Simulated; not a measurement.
# ReCl5OH2, r2SCAN: a self-consistent calculation at fixed positions

Program: an electronic-structure code (development build), plane waves with its own PAW datasets. The system is an isolated atom, molecule or cluster in a periodic box.

## Input

Lengths are in Å, energies in eV and positions fractional. Keys for the starting density, mixing and convergence are left out.

```yaml
crystal:
  lattice:
    - [14.62813, 0.0, 0.0]
    - [0.0, 14.62813, 0.0]
    - [0.0, 0.0, 14.62813]
  atoms:
    - { symbol: Re, position: [0.5, 0.5, 0.5], spin: 2 }
    - { symbol: Cl, position: [0.669081206, 0.5, 0.5] }
    - { symbol: Cl, position: [0.5, 0.669081206, 0.5] }
    - { symbol: Cl, position: [0.330918794, 0.5, 0.5] }
    - { symbol: Cl, position: [0.5, 0.330918794, 0.5] }
    - { symbol: Cl, position: [0.5, 0.5, 0.669081206] }
    - { symbol: O, position: [0.5, 0.5, 0.358476931] }
    - { symbol: H, position: [0.5, 0.553048475, 0.318690575] }
    - { symbol: H, position: [0.5, 0.446951525, 0.318690575] }
kpoints:
  mp_grid: { grid: [1, 1, 1], shift: [0.0, 0.0, 0.0] }
magnetization:
  spin_polarized: true
scf:
  occupations: { method: methfessel_paxton, width: 0.0273 }
hamiltonian:
  pseudopotentials: { kind: paw }
  xc: r2scan
basis:
  ecutwfc: 500
```

## Result

- Free energy: -16902.0893 eV per cell, -1878.0099 eV per atom (its zero depends on the PAW datasets)
- Energy extrapolated to zero smearing: -16902.0893 eV per cell
- Valence electrons: 58
- k-points at the start of the run: 1
- Spin: collinear
- Total spin moment of the cell: about 2.0 μB

Electrons near each atom are the smooth valence density's integral over a sphere (radii in Å: Re 1.40, Cl 1.28, O 0.95, H 0.66). The spheres may overlap, only waves up to 11 Å⁻¹ are summed, and the values aren't ionic charges. The spin moments are the program's own, from other spheres that don't overlap.

| Atom | Electrons | Spin moment, μB |
|---|---|---|
| Re 1 | 13.13 | 1.08 |
| Cl 2 | 6.12 | -0.01 |
| Cl 3 | 6.12 | 0.02 |
| Cl 4 | 6.12 | -0.01 |
| Cl 5 | 6.12 | 0.02 |
| Cl 6 | 6.13 | 0.12 |
| O 7 | 6.06 | 0.01 |
| H 8 | 1.02 | 0.00 |
| H 9 | 1.02 | 0.00 |

Long-wave Fourier components of the smooth valence density, as its integral over the cell times exp(-iG·r), in electrons:

| h k l | d, Å | Re | Im |
|---|---|---|---|
| 0 0 1 | 14.628 | -49.7 | 0.01 |
| 0 1 0 | 14.628 | -49.2 | 0.00 |
| 1 0 0 | 14.628 | -49.2 | 0.00 |
| 0 1 1 | 10.344 | 41.4 | 0.01 |
| 0 1 -1 | 10.344 | 41.4 | -0.01 |
| 1 0 1 | 10.344 | 41.4 | 0.06 |
| 1 0 -1 | 10.344 | 41.4 | -0.06 |
| 1 1 0 | 10.344 | 40.9 | 0.00 |
| 1 -1 0 | 10.344 | 40.9 | 0.00 |
| 1 1 1 | 8.446 | -33.6 | -0.09 |
| 1 1 -1 | 8.446 | -33.6 | 0.09 |
| 1 -1 1 | 8.446 | -33.6 | -0.09 |
| 1 -1 -1 | 8.446 | -33.6 | 0.09 |
| 0 0 2 | 7.314 | 32.8 | 1.48 |

This state isn't known to be the ground state.
